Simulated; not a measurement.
# Fe4Ga2O8, PBE +U: a self-consistent calculation at fixed positions

Program: an electronic-structure code (development build), plane waves with its own PAW datasets. The cell is a known structure type with other elements put in, at an estimated volume. It was generated, and needn't be a real material.

## Input

Lengths are in Å, energies in eV and positions fractional. Keys for the starting density, mixing and convergence are left out.

```yaml
crystal:
  lattice:
    - [0.0, 4.20906618, 4.20906618]
    - [4.20906618, 0.0, 4.20906618]
    - [4.20906618, 4.20906618, 0.0]
  atoms:
    - { symbol: Fe, position: [0.625, 0.625, 0.625], spin: 4.0 }
    - { symbol: Fe, position: [0.125, 0.625, 0.625], spin: 4.0 }
    - { symbol: Fe, position: [0.625, 0.625, 0.125], spin: 4.0 }
    - { symbol: Fe, position: [0.625, 0.125, 0.625], spin: 4.0 }
    - { symbol: Ga, position: [0.0, 0.0, 0.0], spin: 0.0 }
    - { symbol: Ga, position: [0.25, 0.25, 0.25], spin: 0.0 }
    - { symbol: O, position: [0.3658, 0.3658, 0.3658], spin: 0.0 }
    - { symbol: O, position: [0.3474, 0.8842, 0.8842], spin: 0.0 }
    - { symbol: O, position: [0.3658, 0.3658, 0.9026], spin: 0.0 }
    - { symbol: O, position: [0.8842, 0.3474, 0.8842], spin: 0.0 }
    - { symbol: O, position: [0.9026, 0.3658, 0.3658], spin: 0.0 }
    - { symbol: O, position: [0.8842, 0.8842, 0.8842], spin: 0.0 }
    - { symbol: O, position: [0.3658, 0.9026, 0.3658], spin: 0.0 }
    - { symbol: O, position: [0.8842, 0.8842, 0.3474], spin: 0.0 }
kpoints:
  mp_grid: { grid: [4, 4, 4], shift: [0.0, 0.0, 0.0] }
magnetization:
  spin_polarized: true
scf:
  occupations: { method: fermi_dirac }
hamiltonian:
  pseudopotentials: { kind: paw }
  xc: pbe
  hubbard:
    projectors: all-electron-ortho-atomic
    sites: [{ species: Fe, l: d, u_eff: 2.18 }]
basis:
  ecutwfc: 420
```

## Result

- Free energy: -30018.7419 eV per cell, -2144.1959 eV per atom (its zero depends on the PAW datasets)
- Energy extrapolated to zero smearing: -30018.6713 eV per cell
- Valence electrons: 138
- k-points at the start of the run: 8
- Spin: collinear
- Total spin moment of the cell: about 18.0 μB

Electrons near each atom are the smooth valence density's integral over a sphere (radii in Å: Fe 1.40, Ga 1.40, O 0.95). The spheres may overlap, only waves up to 11 Å⁻¹ are summed, and the values aren't ionic charges. The spin moments are the program's own, from other spheres that don't overlap.

| Atom | Electrons | Spin moment, μB |
|---|---|---|
| Fe 1 | 15.13 | 3.75 |
| Fe 2 | 15.13 | 3.75 |
| Fe 3 | 15.13 | 3.75 |
| Fe 4 | 15.13 | 3.75 |
| Ga 5 | 15.17 | 0.02 |
| Ga 6 | 15.17 | 0.02 |
| O 7 | 5.78 | 0.21 |
| O 8 | 5.78 | 0.21 |
| O 9 | 5.78 | 0.21 |
| O 10 | 5.78 | 0.21 |
| O 11 | 5.78 | 0.21 |
| O 12 | 5.78 | 0.21 |
| O 13 | 5.78 | 0.21 |
| O 14 | 5.78 | 0.21 |

Long-wave Fourier components of the smooth valence density, as its integral over the cell times exp(-iG·r), in electrons:

| h k l | d, Å | Re | Im |
|---|---|---|---|
| 0 0 1 | 4.860 | -5.66 | 5.66 |
| 0 1 0 | 4.860 | -5.66 | 5.66 |
| 1 0 0 | 4.860 | -5.66 | 5.66 |
| 1 1 1 | 4.860 | -5.66 | -5.66 |
| 1 2 1 | 2.976 | 18.4 | 0.00 |
| 2 1 1 | 2.976 | 18.4 | 0.00 |
| 0 1 -1 | 2.976 | 18.4 | 0.00 |
| 1 0 -1 | 2.976 | 18.4 | 0.00 |
| 1 1 2 | 2.976 | 18.4 | 0.00 |
| 1 -1 0 | 2.976 | 18.4 | 0.00 |
| 0 1 2 | 2.538 | 23.2 | 23.2 |
| 0 2 1 | 2.538 | 23.2 | 23.2 |
| 1 0 2 | 2.538 | 23.2 | 23.2 |
| 1 1 -1 | 2.538 | 23.2 | -23.2 |

This state isn't known to be the ground state.
